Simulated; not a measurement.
# PdFe3N, r2SCAN with spin-orbit coupling: a self-consistent calculation at fixed positions

Program: an electronic-structure code (development build), plane waves with its own PAW datasets. The cell is a known structure type with other elements put in, at an estimated volume. It was generated, and needn't be a real material.

## Input

Lengths are in Å, energies in eV and positions fractional. Keys for the starting density, mixing and convergence are left out.

```yaml
crystal:
  lattice:
    - [3.863628, 0.0, 0.0]
    - [0.0, 3.863628, 0.0]
    - [0.0, 0.0, 3.863628]
  atoms:
    - { symbol: Pd, position: [0.0, 0.0, 0.0] }
    - { symbol: Fe, position: [0.0, 0.5, 0.5] }
    - { symbol: Fe, position: [0.5, 0.0, 0.5] }
    - { symbol: Fe, position: [0.5, 0.5, 0.0] }
    - { symbol: "N", position: [0.5, 0.5, 0.5] }
kpoints:
  mp_grid: { grid: [5, 5, 5], shift: [0.0, 0.0, 0.0] }
magnetization:
  noncollinear: true
  spin_orbit: true
scf:
  occupations: { method: fermi_dirac }
hamiltonian:
  pseudopotentials: { kind: paw_fr }
  xc: r2scan
basis:
  ecutwfc: 500
```

## Result

- Free energy: -20814.6207 eV per cell, -4162.9241 eV per atom (its zero depends on the PAW datasets)
- Energy extrapolated to zero smearing: -20814.4526 eV per cell
- Valence electrons: 71
- k-points at the start of the run: 10
- Spin: spinor wavefunctions, with every site's spin moment under 0.01 μB

Electrons near each atom are the smooth valence density's integral over a sphere (radii in Å: Pd 1.40, Fe 1.40, N 1.02). The spheres may overlap, only waves up to 11 Å⁻¹ are summed, and the values aren't ionic charges.

| Atom | Electrons |
|---|---|
| Pd 1 | 17.39 |
| Fe 2 | 16.11 |
| Fe 3 | 16.11 |
| Fe 4 | 16.11 |
| N 5 | 5.15 |

Long-wave Fourier components of the smooth valence density, as its integral over the cell times exp(-iG·r), in electrons:

| h k l | d, Å | Re | Im |
|---|---|---|---|
| 0 0 1 | 3.864 | -3.00 | 0.00 |
| 0 1 0 | 3.864 | -3.00 | 0.00 |
| 1 0 0 | 3.864 | -3.00 | 0.00 |
| 0 1 1 | 2.732 | 2.98 | 0.00 |
| 0 1 -1 | 2.732 | 2.98 | 0.00 |
| 1 0 1 | 2.732 | 2.98 | 0.00 |
| 1 0 -1 | 2.732 | 2.98 | 0.00 |
| 1 1 0 | 2.732 | 2.98 | 0.00 |
| 1 -1 0 | 2.732 | 2.98 | 0.00 |
| 1 1 1 | 2.231 | 33.9 | 0.00 |
| 1 1 -1 | 2.231 | 33.9 | 0.00 |
| 1 -1 1 | 2.231 | 33.9 | 0.00 |
| 1 -1 -1 | 2.231 | 33.9 | 0.00 |
| 0 0 2 | 1.932 | 33.3 | 0.00 |

A later search on this cell and these settings reached a state 671 meV per atom lower, so the state above isn't the ground state.
